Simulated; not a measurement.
# O2Er2Sn2, PBE: a self-consistent calculation at fixed positions

Program: an electronic-structure code (development build), plane waves with its own PAW datasets. The cell is a known structure type with other elements put in, at an estimated volume. It was generated, and needn't be a real material.

## Input

Lengths are in Å, energies in eV and positions fractional. Keys for the starting density, mixing and convergence are left out.

```yaml
crystal:
  lattice:
    - [3.94802208, 0.0, 0.0]
    - [0.0, 3.94802208, 0.0]
    - [0.0, 0.0, 8.08558813]
  atoms:
    - { symbol: O, position: [0.25, 0.25, 0.1681] }
    - { symbol: O, position: [0.75, 0.75, 0.8319] }
    - { symbol: Er, position: [0.25, 0.25, 0.83066] }
    - { symbol: Er, position: [0.75, 0.75, 0.16934] }
    - { symbol: Sn, position: [0.25, 0.25, 0.44808] }
    - { symbol: Sn, position: [0.75, 0.75, 0.55192] }
kpoints:
  mp_grid: { grid: [5, 5, 3], shift: [0.0, 0.0, 0.5] }
magnetization:
  spin_polarized: true
scf:
  occupations: { method: fermi_dirac }
hamiltonian:
  pseudopotentials: { kind: paw }
  xc: pbe
basis:
  ecutwfc: 420
```

## Result

- Free energy: -37360.4275 eV per cell, -6226.7379 eV per atom (its zero depends on the PAW datasets)
- Energy extrapolated to zero smearing: -37360.2485 eV per cell
- Valence electrons: 84
- k-points at the start of the run: 38 (the crystal's symmetry wasn't imposed)
- Spin: collinear
- Total spin moment of the cell: about 4.6 μB

Electrons near each atom are the smooth valence density's integral over a sphere (radii in Å: O 0.95, Er 1.40, Sn 1.40). The spheres may overlap, only waves up to 11 Å⁻¹ are summed, and the values aren't ionic charges. The spin moments are the program's own, from other spheres that don't overlap.

| Atom | Electrons | Spin moment, μB |
|---|---|---|
| O 1 | 5.52 | 0.00 |
| O 2 | 5.52 | 0.00 |
| Er 3 | 19.83 | 2.32 |
| Er 4 | 19.83 | 2.32 |
| Sn 5 | 12.37 | 0.00 |
| Sn 6 | 12.37 | 0.00 |

Long-wave Fourier components of the smooth valence density, as its integral over the cell times exp(-iG·r), in electrons:

| h k l | d, Å | Re | Im |
|---|---|---|---|
| 0 0 1 | 8.086 | 1.18 | 0.00 |
| 0 0 2 | 4.043 | -7.15 | 0.00 |
| 0 1 1 | 3.548 | 13.5 | 0.00 |
| 0 1 -1 | 3.548 | -13.5 | 0.00 |
| 1 0 1 | 3.548 | 13.5 | 0.00 |
| 1 0 -1 | 3.548 | -13.5 | 0.00 |
| 0 1 2 | 2.825 | 25.5 | 0.00 |
| 0 1 -2 | 2.825 | -25.5 | 0.00 |
| 1 0 2 | 2.825 | 25.5 | 0.00 |
| 1 0 -2 | 2.825 | -25.5 | 0.00 |
| 1 1 0 | 2.792 | -51.6 | 0.00 |
| 1 -1 0 | 2.792 | 51.6 | 0.00 |
| 0 0 3 | 2.695 | -43.6 | 0.00 |
| 1 1 1 | 2.639 | -3.37 | 0.00 |

This state isn't known to be the ground state. An open f shell has many self-consistent states, and a run often ends in a higher one.
